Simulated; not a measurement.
# Pd3Bi3La3, r2SCAN: a self-consistent calculation at fixed positions

Program: an electronic-structure code (development build), plane waves with its own PAW datasets. The cell is a known structure type with other elements put in, at an estimated volume. It was generated, and needn't be a real material.

## Input

Lengths are in Å, energies in eV and positions fractional. Keys for the starting density, mixing and convergence are left out.

```yaml
crystal:
  lattice:
    - [7.86016601, 0.0, 0.0]
    - [-3.93008301, 6.80710464, 0.0]
    - [0.0, 0.0, 4.38936401]
  atoms:
    - { symbol: Pd, position: [0.0, 0.0, 0.5] }
    - { symbol: Bi, position: [0.245, 0.0, 0.0] }
    - { symbol: Bi, position: [0.755, 0.755, 0.0] }
    - { symbol: Bi, position: [0.0, 0.245, 0.0] }
    - { symbol: Pd, position: [0.3333, 0.6667, 0.0] }
    - { symbol: Pd, position: [0.6667, 0.3333, 0.0] }
    - { symbol: La, position: [0.585, 0.0, 0.5] }
    - { symbol: La, position: [0.415, 0.415, 0.5] }
    - { symbol: La, position: [0.0, 0.585, 0.5] }
kpoints:
  mp_grid: { grid: [3, 3, 4], shift: [0.0, 0.0, 0.5] }
magnetization:
  spin_polarized: false
scf:
  occupations: { method: fermi_dirac }
  lower_state_search: "off"
hamiltonian:
  pseudopotentials: { kind: paw }
  xc: r2scan
basis:
  ecutwfc: 500
```

## Result

- Free energy: -76992.3371 eV per cell, -8554.7041 eV per atom (its zero depends on the PAW datasets)
- Energy extrapolated to zero smearing: -76992.2564 eV per cell
- Valence electrons: 132
- k-points at the start of the run: 8
- Spin: not polarised

Electrons near each atom are the smooth valence density's integral over a sphere (radii in Å: Pd 1.40, Bi 1.40, La 1.40). The spheres may overlap, only waves up to 11 Å⁻¹ are summed, and the values aren't ionic charges.

| Atom | Electrons |
|---|---|
| Pd 1 | 17.35 |
| Bi 2 | 12.96 |
| Bi 3 | 12.96 |
| Bi 4 | 12.96 |
| Pd 5 | 17.29 |
| Pd 6 | 17.29 |
| La 7 | 8.15 |
| La 8 | 8.15 |
| La 9 | 8.15 |

Long-wave Fourier components of the smooth valence density, as the integral over the cell of the density times exp(-iG·r), in electrons:

| h k l | d, Å | Re | Im |
|---|---|---|---|
| 1 0 0 | 6.807 | 7.53 | 0.00 |
| 0 1 0 | 6.807 | 7.53 | 0.00 |
| 1 -1 0 | 6.807 | 7.51 | 0.00 |
| 0 0 1 | 4.389 | 27.7 | 0.00 |
| 1 1 0 | 3.930 | 25.2 | -8.65 |
| 2 -1 0 | 3.930 | 25.2 | 8.65 |
| 1 -2 0 | 3.930 | 25.2 | -8.65 |
| 1 0 1 | 3.689 | -12.9 | 0.00 |
| 1 0 -1 | 3.689 | -12.9 | 0.00 |
| 0 1 1 | 3.689 | -12.9 | 0.00 |
| 0 1 -1 | 3.689 | -12.9 | 0.00 |
| 1 -1 1 | 3.689 | -12.9 | 0.00 |
| 1 -1 -1 | 3.689 | -12.9 | 0.00 |
| 2 0 0 | 3.404 | 0.38 | 0.00 |

This state isn't known to be the ground state.
